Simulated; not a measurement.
# CsZn4As3, PBE0: a self-consistent calculation at fixed positions

Program: an electronic-structure code (development build), plane waves with its own PAW datasets. The cell matches entry 4326066 of the Crystallography Open Database, at 0.979 times its volume per atom.

## Input

Lengths are in Å, energies in eV and positions fractional. Keys for the starting density, mixing and convergence are left out.

```yaml
crystal:
  lattice:
    - [4.149621, 0.0, 0.0]
    - [0.0, 4.149621, 0.0]
    - [0.0, 0.0, 10.496935]
  atoms:
    - { symbol: Cs, position: [0.0, 0.0, 0.5] }
    - { symbol: Zn, position: [0.0, 0.5, 0.15487] }
    - { symbol: Zn, position: [0.5, 0.0, 0.15487] }
    - { symbol: Zn, position: [0.0, 0.5, 0.84513] }
    - { symbol: Zn, position: [0.5, 0.0, 0.84513] }
    - { symbol: As, position: [0.5, 0.5, 0.28373] }
    - { symbol: As, position: [0.5, 0.5, 0.71627] }
    - { symbol: As, position: [0.0, 0.0, 0.0] }
kpoints:
  mp_grid: { grid: [3, 3, 1], shift: [0, 0, 0] }
magnetization:
  spin_polarized: false
scf:
  occupations: { method: fermi_dirac, width: 0.037 }
hamiltonian:
  pseudopotentials: { kind: paw }
  xc: pbe0
basis:
  ecutwfc: 420
```

## Result

The hybrid ran on the mesh above. Its free energy and density were then corrected to a 4×4×2 mesh, by adding the change that a PBE run showed between the two meshes.

- Free energy: -33525.7586 eV per cell, -4190.7198 eV per atom (its zero depends on the PAW datasets)
- Valence electrons: 102
- k-points at the start of the run: 3
- Spin: not polarised

Electrons near each atom are the smooth valence density's integral over a sphere (radii in Å: Cs 1.40, Zn 1.40, As 1.40). The spheres may overlap, only waves up to 11 Å⁻¹ are summed, and the values aren't ionic charges.

| Atom | Electrons |
|---|---|
| Cs 1 | 6.75 |
| Zn 2 | 11.32 |
| Zn 3 | 11.32 |
| Zn 4 | 11.32 |
| Zn 5 | 11.32 |
| As 6 | 14.28 |
| As 7 | 14.28 |
| As 8 | 14.36 |

Long-wave Fourier components of the smooth valence density, as its integral over the cell times exp(-iG·r), in electrons:

| h k l | d, Å | Re | Im |
|---|---|---|---|
| 0 0 1 | 10.497 | 26.3 | 0.00 |
| 0 0 2 | 5.248 | -20.1 | 0.00 |
| 0 1 0 | 4.150 | -7.33 | 0.00 |
| 1 0 0 | 4.150 | -7.33 | 0.00 |
| 0 1 1 | 3.859 | 12.1 | 0.00 |
| 0 1 -1 | 3.859 | 12.1 | 0.00 |
| 1 0 1 | 3.859 | 12.1 | 0.00 |
| 1 0 -1 | 3.859 | 12.1 | 0.00 |
| 0 0 3 | 3.499 | -15.1 | 0.00 |
| 0 1 2 | 3.255 | 33.6 | 0.00 |
| 0 1 -2 | 3.255 | 33.6 | 0.00 |
| 1 0 2 | 3.255 | 33.6 | 0.00 |
| 1 0 -2 | 3.255 | 33.6 | 0.00 |
| 1 1 0 | 2.934 | -0.54 | 0.00 |

This state isn't known to be the ground state.
